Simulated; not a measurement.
# Ca2In4P4, a composed functional: a self-consistent calculation at fixed positions

Program: an electronic-structure code (development build), plane waves with its own PAW datasets. The cell is strained, with displaced atoms. It was generated, and needn't be a real material.

## Input

Lengths are in Å, energies in eV and positions fractional. Keys for the starting density, mixing and convergence are left out.

```yaml
crystal:
  lattice:
    - [2.036153, 3.52677, 0.0297]
    - [-2.031225, 3.523925, 0.00358]
    - [0.113055, 0.083163, 17.56988]
  atoms:
    - { symbol: Ca, position: [0.016803, 0.994298, 0.492942] }
    - { symbol: Ca, position: [0.024785, 0.993198, 0.999357] }
    - { symbol: In, position: [0.656765, 0.669688, 0.326001] }
    - { symbol: In, position: [0.339454, 0.328095, 0.832194] }
    - { symbol: In, position: [0.691599, 0.653988, 0.169443] }
    - { symbol: In, position: [0.305877, 0.354994, 0.673748] }
    - { symbol: P, position: [0.346418, 0.316655, 0.390507] }
    - { symbol: P, position: [0.676881, 0.640819, 0.897397] }
    - { symbol: P, position: [0.332313, 0.344146, 0.103911] }
    - { symbol: P, position: [0.662436, 0.669924, 0.609844] }
kpoints:
  mp_grid: { grid: [5, 5, 1], shift: [0.0, 0.5, 0.5] }
magnetization:
  spin_polarized: false
scf:
  occupations: { method: fermi_dirac }
  lower_state_search: "off"
hamiltonian:
  pseudopotentials: { kind: paw }
  xc:
    exchange: { pbe: { weight: 1.0, kappa: 0.854, mu: 0.2638 } }
    correlation: pbe
basis:
  ecutwfc: 420
```

## Result

- Free energy: -29258.7462 eV per cell, -2925.8746 eV per atom (its zero depends on the PAW datasets)
- Energy extrapolated to zero smearing: -29258.7460 eV per cell
- Valence electrons: 92
- k-points at the start of the run: 13
- Spin: not polarised

Electrons near each atom are the smooth valence density's integral over a sphere (radii in Å: Ca 1.40, In 1.40, P 1.39). The spheres may overlap, only waves up to 11 Å⁻¹ are summed, and the values aren't ionic charges.

| Atom | Electrons |
|---|---|
| Ca 1 | 8.40 |
| Ca 2 | 8.45 |
| In 3 | 11.53 |
| In 4 | 11.52 |
| In 5 | 11.52 |
| In 6 | 11.52 |
| P 7 | 4.59 |
| P 8 | 4.58 |
| P 9 | 4.57 |
| P 10 | 4.53 |

Long-wave Fourier components of the smooth valence density, as the integral over the cell of the density times exp(-iG·r), in electrons:

| h k l | d, Å | Re | Im |
|---|---|---|---|
| 0 0 1 | 17.568 | 1.00 | -0.48 |
| 0 0 2 | 8.784 | -4.10 | 0.94 |
| 0 0 3 | 5.856 | 0.77 | -0.55 |
| 0 0 4 | 4.392 | -12.4 | 1.68 |
| 1 1 0 | 3.525 | -9.83 | -1.21 |
| 1 0 0 | 3.525 | -8.02 | -1.66 |
| 0 1 0 | 3.521 | -11.0 | 0.47 |
| 0 0 5 | 3.514 | -2.20 | -1.47 |
| 1 0 1 | 3.467 | 21.3 | 0.60 |
| 1 1 1 | 3.463 | -20.5 | -0.05 |
| 0 1 -1 | 3.457 | -20.7 | 0.12 |
| 1 1 -1 | 3.450 | 20.0 | 0.21 |
| 0 1 1 | 3.448 | 19.3 | -1.28 |
| 1 0 -1 | 3.446 | -21.2 | 0.19 |

This state isn't known to be the ground state.
